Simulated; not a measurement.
# ScTi3O12Ca4, PBEsol: a self-consistent calculation at fixed positions

Program: an electronic-structure code (development build), plane waves with its own PAW datasets. The cell is a crystal's, with a point defect. It was generated, and needn't be a real material.

## Input

Lengths are in Å, energies in eV and positions fractional. Keys for the starting density, mixing and convergence are left out.

```yaml
crystal:
  lattice:
    - [3.85589251, 3.85589251, 0.0]
    - [-3.85589251, 3.85589251, 0.0]
    - [0.0, 0.0, 7.71178502]
  atoms:
    - { symbol: Sc, position: [0.0, 0.0, 0.0] }
    - { symbol: Ti, position: [0.0, 0.0, 0.5] }
    - { symbol: Ti, position: [0.5, 0.5, 0.0] }
    - { symbol: Ti, position: [0.5, 0.5, 0.5] }
    - { symbol: O, position: [0.25, 0.75, 0.0], spin: 0.1667 }
    - { symbol: O, position: [0.25, 0.75, 0.5] }
    - { symbol: O, position: [0.75, 0.25, 0.0], spin: 0.1667 }
    - { symbol: O, position: [0.75, 0.25, 0.5] }
    - { symbol: O, position: [0.25, 0.25, 0.0], spin: 0.1667 }
    - { symbol: O, position: [0.25, 0.25, 0.5] }
    - { symbol: O, position: [0.75, 0.75, 0.0], spin: 0.1667 }
    - { symbol: O, position: [0.75, 0.75, 0.5] }
    - { symbol: O, position: [0.0, 0.0, 0.25], spin: 0.1667 }
    - { symbol: O, position: [0.0, 0.0, 0.75], spin: 0.1667 }
    - { symbol: O, position: [0.5, 0.5, 0.25] }
    - { symbol: O, position: [0.5, 0.5, 0.75] }
    - { symbol: Ca, position: [0.5, 0.0, 0.25] }
    - { symbol: Ca, position: [0.5, 0.0, 0.75] }
    - { symbol: Ca, position: [0.0, 0.5, 0.25] }
    - { symbol: Ca, position: [0.0, 0.5, 0.75] }
kpoints:
  mp_grid: { grid: [4, 4, 3], shift: [0.5, 0.5, 0.5] }
magnetization:
  spin_polarized: true
scf:
  occupations: { method: gaussian, width: 0.0131 }
hamiltonian:
  pseudopotentials: { kind: paw }
  xc: pbesol
basis:
  ecutwfc: 420
```

## Result

- Free energy: -23468.3574 eV per cell, -1173.4179 eV per atom (its zero depends on the PAW datasets)
- Energy extrapolated to zero smearing: -23468.3572 eV per cell
- Valence electrons: 159
- k-points at the start of the run: 6
- Spin: collinear
- Total spin moment of the cell: about 0.2 μB

Electrons near each atom are the smooth valence density's integral over a sphere (radii in Å: Sc 1.40, Ti 1.40, O 0.95, Ca 1.40). The spheres may overlap, only waves up to 11 Å⁻¹ are summed, and the values aren't ionic charges. The spin moments are the program's own, from other spheres that don't overlap.

| Atom | Electrons | Spin moment, μB |
|---|---|---|
| Sc 1 | 11.41 | 0.00 |
| Ti 2 | 12.34 | 0.00 |
| Ti 3 | 12.36 | -0.01 |
| Ti 4 | 12.33 | 0.00 |
| O 5 | 5.71 | 0.04 |
| O 6 | 5.72 | 0.00 |
| O 7 | 5.71 | 0.04 |
| O 8 | 5.72 | 0.00 |
| O 9 | 5.71 | 0.04 |
| O 10 | 5.72 | 0.00 |
| O 11 | 5.71 | 0.04 |
| O 12 | 5.72 | 0.00 |
| O 13 | 5.72 | 0.01 |
| O 14 | 5.72 | 0.01 |
| O 15 | 5.71 | 0.00 |
| O 16 | 5.71 | 0.00 |
| Ca 17 | 8.37 | 0.00 |
| Ca 18 | 8.37 | 0.00 |
| Ca 19 | 8.37 | 0.00 |
| Ca 20 | 8.37 | 0.00 |

Long-wave Fourier components of the smooth valence density, as its integral over the cell times exp(-iG·r), in electrons:

| h k l | d, Å | Re | Im |
|---|---|---|---|
| 0 0 1 | 7.712 | -0.90 | 0.00 |
| 0 1 0 | 5.453 | -0.86 | 0.00 |
| 1 0 0 | 5.453 | -0.86 | 0.00 |
| 0 1 1 | 4.452 | -0.88 | 0.00 |
| 0 1 -1 | 4.452 | -0.88 | 0.00 |
| 1 0 1 | 4.452 | -0.88 | 0.00 |
| 1 0 -1 | 4.452 | -0.88 | 0.00 |
| 0 0 2 | 3.856 | 26.8 | 0.00 |
| 1 1 0 | 3.856 | 26.8 | 0.00 |
| 1 -1 0 | 3.856 | 26.8 | 0.00 |
| 1 1 1 | 3.449 | -0.80 | 0.00 |
| 1 1 -1 | 3.449 | -0.80 | 0.00 |
| 1 -1 1 | 3.449 | -0.80 | 0.00 |
| 1 -1 -1 | 3.449 | -0.80 | 0.00 |

This state isn't known to be the ground state.
